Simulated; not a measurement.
# O6RuBa2Ho, a composed functional: a self-consistent calculation at fixed positions

Program: an electronic-structure code (development build), plane waves with its own PAW datasets. The cell is a slab in vacuum. It was generated, and needn't be a real material.

## Input

Lengths are in Å, energies in eV and positions fractional. Keys for the starting density, mixing and convergence are left out.

```yaml
crystal:
  lattice:
    - [5.919172, 0.0, 0.0]
    - [2.935139, -5.044963, 0.0]
    - [0.0, 0.0, 16.045286]
  atoms:
    - { symbol: O, position: [0.487549, 0.547849, 0.26309] }
    - { symbol: O, position: [0.334941, 0.863642, 0.090873] }
    - { symbol: O, position: [0.891693, 0.861367, 0.099894] }
    - { symbol: O, position: [0.065837, 0.510038, 0.25681] }
    - { symbol: O, position: [0.875521, 0.352586, 0.103417] }
    - { symbol: O, position: [0.498992, 0.075927, 0.25157] }
    - { symbol: Ru, position: [0.034892, 0.06007, 0.03202] }
    - { symbol: Ba, position: [0.35387, 0.387235, 0.096402] }
    - { symbol: Ba, position: [0.000986, 0.057461, 0.254016] }
    - { symbol: Ho, position: [0.669957, 0.712743, 0.19626] }
kpoints:
  mp_grid: { grid: [4, 4, 1], shift: [0.5, 0.5, 0.0] }
magnetization:
  spin_polarized: false
scf:
  occupations: { method: fermi_dirac }
  lower_state_search: "off"
hamiltonian:
  pseudopotentials: { kind: paw }
  xc: { exchange: pbe, correlation: pbe }
basis:
  ecutwfc: 420
```

## Result

- Free energy: -32498.8314 eV per cell, -3249.8831 eV per atom (its zero depends on the PAW datasets)
- Energy extrapolated to zero smearing: -32498.3850 eV per cell
- Valence electrons: 93
- k-points at the start of the run: 8
- Spin: not polarised

Electrons near each atom are the smooth valence density's integral over a sphere (radii in Å: O 0.95, Ru 1.40, Ba 1.40, Ho 1.40). The spheres may overlap, only waves up to 11 Å⁻¹ are summed, and the values aren't ionic charges.

| Atom | Electrons |
|---|---|
| O 1 | 5.48 |
| O 2 | 5.65 |
| O 3 | 5.53 |
| O 4 | 5.42 |
| O 5 | 5.63 |
| O 6 | 5.50 |
| Ru 7 | 15.51 |
| Ba 8 | 7.35 |
| Ba 9 | 7.33 |
| Ho 10 | 19.31 |

Long-wave Fourier components of the smooth valence density, as its integral over the cell times exp(-iG·r), in electrons:

| h k l | d, Å | Re | Im |
|---|---|---|---|
| 0 0 1 | 16.045 | 43.4 | -65.8 |
| 0 0 2 | 8.023 | -18.8 | -40.1 |
| 0 0 3 | 5.348 | -7.59 | 2.59 |
| 1 0 0 | 5.116 | 6.24 | 7.22 |
| 1 1 0 | 5.095 | 1.55 | -16.2 |
| 0 1 0 | 5.045 | 7.06 | 9.20 |
| 1 0 1 | 4.875 | 20.8 | 4.24 |
| 1 0 -1 | 4.875 | 1.01 | -3.59 |
| 1 1 1 | 4.856 | -2.25 | -2.74 |
| 1 1 -1 | 4.856 | 17.6 | -17.3 |
| 0 1 1 | 4.813 | 22.1 | 3.21 |
| 0 1 -1 | 4.813 | -1.45 | -1.19 |
| 1 0 2 | 4.314 | 23.9 | -14.3 |
| 1 0 -2 | 4.314 | 10.5 | -10.4 |

This state isn't known to be the ground state.
